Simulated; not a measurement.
# Ir2Pd, BLYP: a self-consistent calculation at fixed positions

Program: an electronic-structure code (development build), plane waves with its own PAW datasets. The cell is a known structure type with other elements put in, at an estimated volume. It was generated, and needn't be a real material.

## Input

Lengths are in Å, energies in eV and positions fractional. Keys for the starting density, mixing and convergence are left out.

```yaml
crystal:
  lattice:
    - [0.0, 2.88183353, 0.0]
    - [2.88183353, 0.0, 0.0]
    - [1.44091676, 1.44091676, -5.17591111]
  atoms:
    - { symbol: Ir, position: [0.34, 0.34, 0.32] }
    - { symbol: Ir, position: [0.66, 0.66, 0.68] }
    - { symbol: Pd, position: [0.0, 0.0, 0.0] }
kpoints:
  mp_grid: { grid: [6, 6, 4], shift: [0.5, 0.5, 0.5] }
magnetization:
  spin_polarized: false
scf:
  occupations: { method: fermi_dirac, width: 0.0978 }
  lower_state_search: "off"
hamiltonian:
  pseudopotentials: { kind: paw }
  xc: blyp
basis:
  ecutwfc: 420
```

## Result

- Free energy: -30907.9188 eV per cell, -10302.6396 eV per atom (its zero depends on the PAW datasets)
- Energy extrapolated to zero smearing: -30907.8700 eV per cell
- Valence electrons: 52
- k-points at the start of the run: 42
- Spin: not polarised

Electrons near each atom are the smooth valence density's integral over a sphere (radii in Å: Ir 1.40, Pd 1.40). The spheres may overlap, only waves up to 11 Å⁻¹ are summed, and the values aren't ionic charges.

| Atom | Electrons |
|---|---|
| Ir 1 | 16.07 |
| Ir 2 | 16.07 |
| Pd 3 | 17.79 |

Long-wave Fourier components of the smooth valence density, as its integral over the cell times exp(-iG·r), in electrons:

| h k l | d, Å | Re | Im |
|---|---|---|---|
| 0 0 1 | 5.176 | 3.44 | 0.00 |
| 0 1 0 | 2.776 | 1.09 | 0.00 |
| 1 0 0 | 2.776 | 1.09 | 0.00 |
| 0 1 1 | 2.776 | 1.09 | 0.00 |
| 1 0 1 | 2.776 | 1.09 | 0.00 |
| 0 0 2 | 2.588 | -0.51 | 0.00 |
| 0 1 -1 | 2.212 | 21.9 | 0.00 |
| 1 0 -1 | 2.212 | 21.9 | 0.00 |
| 0 1 2 | 2.212 | 21.9 | 0.00 |
| 1 0 2 | 2.212 | 21.9 | 0.00 |
| 1 1 1 | 2.038 | 19.4 | 0.00 |
| 1 -1 0 | 2.038 | 19.4 | 0.00 |
| 1 1 2 | 1.896 | 2.40 | 0.00 |
| 1 1 0 | 1.896 | 2.40 | 0.00 |

This state isn't known to be the ground state.
